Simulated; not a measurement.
# AuO6YLa2, r2SCAN: a self-consistent calculation at fixed positions

Program: an electronic-structure code (development build), plane waves with its own PAW datasets. The cell is a known structure type with other elements put in, at an estimated volume. It was generated, and needn't be a real material.

## Input

Lengths are in Å, energies in eV and positions fractional. Keys for the starting density, mixing and convergence are left out.

```yaml
crystal:
  lattice:
    - [0.0, 4.133569, 4.133569]
    - [4.133569, 0.0, 4.133569]
    - [4.133569, 4.133569, 0.0]
  atoms:
    - { symbol: Au, position: [0.0, 0.0, 0.0] }
    - { symbol: O, position: [0.75, 0.25, 0.25] }
    - { symbol: O, position: [0.25, 0.75, 0.25] }
    - { symbol: O, position: [0.25, 0.75, 0.75] }
    - { symbol: O, position: [0.75, 0.25, 0.75] }
    - { symbol: O, position: [0.25, 0.25, 0.75] }
    - { symbol: O, position: [0.75, 0.75, 0.25] }
    - { symbol: "Y", position: [0.5, 0.5, 0.5] }
    - { symbol: La, position: [0.25, 0.25, 0.25] }
    - { symbol: La, position: [0.75, 0.75, 0.75] }
kpoints:
  mp_grid: { grid: [4, 4, 4], shift: [0.0, 0.0, 0.0] }
magnetization:
  spin_polarized: false
scf:
  occupations: { method: fermi_dirac }
  lower_state_search: "off"
hamiltonian:
  pseudopotentials: { kind: paw }
  xc: r2scan
basis:
  ecutwfc: 500
```

## Result

- Free energy: -32971.3723 eV per cell, -3297.1372 eV per atom (its zero depends on the PAW datasets)
- Energy extrapolated to zero smearing: -32971.2590 eV per cell
- Valence electrons: 88
- k-points at the start of the run: 8
- Spin: not polarised

Electrons near each atom are the smooth valence density's integral over a sphere (radii in Å: Au 1.40, O 0.95, Y 1.40, La 1.40). The spheres may overlap, only waves up to 11 Å⁻¹ are summed, and the values aren't ionic charges.

| Atom | Electrons |
|---|---|
| Au 1 | 18.36 |
| O 2 | 5.72 |
| O 3 | 5.72 |
| O 4 | 5.72 |
| O 5 | 5.72 |
| O 6 | 5.72 |
| O 7 | 5.72 |
| Y 8 | 9.89 |
| La 9 | 7.96 |
| La 10 | 7.96 |

Long-wave Fourier components of the smooth valence density, as its integral over the cell times exp(-iG·r), in electrons:

| h k l | d, Å | Re | Im |
|---|---|---|---|
| 0 0 1 | 4.773 | 7.42 | 0.00 |
| 0 1 0 | 4.773 | 7.42 | 0.00 |
| 1 0 0 | 4.773 | 7.42 | 0.00 |
| 1 1 1 | 4.773 | 7.42 | 0.00 |
| 0 1 1 | 4.134 | 20.1 | 0.00 |
| 1 0 1 | 4.134 | 20.1 | 0.00 |
| 1 1 0 | 4.134 | 20.1 | 0.00 |
| 0 1 -1 | 2.923 | 15.2 | 0.00 |
| 1 0 -1 | 2.923 | 15.2 | 0.00 |
| 1 1 2 | 2.923 | 15.2 | 0.00 |
| 1 -1 0 | 2.923 | 15.2 | 0.00 |
| 1 2 1 | 2.923 | 15.2 | 0.00 |
| 2 1 1 | 2.923 | 15.2 | 0.00 |
| 0 1 2 | 2.493 | 5.47 | 0.00 |

This state isn't known to be the ground state.
